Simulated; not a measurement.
# RuMn3N, PBE0: a self-consistent calculation at fixed positions

Program: an electronic-structure code (development build), plane waves with its own PAW datasets. The cell is a known structure type with other elements put in, at an estimated volume. It was generated, and needn't be a real material.

## Input

Lengths are in Å, energies in eV and positions fractional. Keys for the starting density, mixing and convergence are left out.

```yaml
crystal:
  lattice:
    - [3.88582, 0.0, 0.0]
    - [0.0, 3.88582, 0.0]
    - [0.0, 0.0, 3.88582]
  atoms:
    - { symbol: Ru, position: [0.0, 0.0, 0.0] }
    - { symbol: Mn, position: [0.0, 0.5, 0.5] }
    - { symbol: Mn, position: [0.5, 0.0, 0.5] }
    - { symbol: Mn, position: [0.5, 0.5, 0.0] }
    - { symbol: "N", position: [0.5, 0.5, 0.5] }
kpoints:
  mp_grid: { grid: [3, 3, 3], shift: [0, 0, 0] }
magnetization:
  spin_polarized: false
scf:
  occupations: { method: gaussian, width: 0.0234 }
hamiltonian:
  pseudopotentials: { kind: paw }
  xc: pbe0
basis:
  ecutwfc: 420
```

## Result

The hybrid ran on the mesh above. Its free energy and density were then corrected to a 5×5×5 mesh, by adding the change that a PBE run showed between the two meshes.

- Free energy: -17950.8735 eV per cell, -3590.1747 eV per atom (its zero depends on the PAW datasets)
- Valence electrons: 66
- k-points at the start of the run: 4
- Spin: not polarised

Electrons near each atom are the smooth valence density's integral over a sphere (radii in Å: Ru 1.40, Mn 1.40, N 1.02). The spheres may overlap, only waves up to 11 Å⁻¹ are summed, and the values aren't ionic charges.

| Atom | Electrons |
|---|---|
| Ru 1 | 15.00 |
| Mn 2 | 15.06 |
| Mn 3 | 15.06 |
| Mn 4 | 15.06 |
| N 5 | 5.18 |

Long-wave Fourier components of the smooth valence density, as its integral over the cell times exp(-iG·r), in electrons:

| h k l | d, Å | Re | Im |
|---|---|---|---|
| 0 0 1 | 3.886 | -4.04 | 0.00 |
| 0 1 0 | 3.886 | -4.04 | 0.00 |
| 1 0 0 | 3.886 | -4.04 | 0.00 |
| 0 1 1 | 2.748 | 2.04 | 0.00 |
| 0 1 -1 | 2.748 | 2.04 | 0.00 |
| 1 0 1 | 2.748 | 2.04 | 0.00 |
| 1 0 -1 | 2.748 | 2.04 | 0.00 |
| 1 1 0 | 2.748 | 2.04 | 0.00 |
| 1 -1 0 | 2.748 | 2.04 | 0.00 |
| 1 1 1 | 2.244 | 29.2 | 0.00 |
| 1 1 -1 | 2.244 | 29.2 | 0.00 |
| 1 -1 1 | 2.244 | 29.2 | 0.00 |
| 1 -1 -1 | 2.244 | 29.2 | 0.00 |
| 0 0 2 | 1.943 | 29.0 | 0.00 |

This state isn't known to be the ground state.
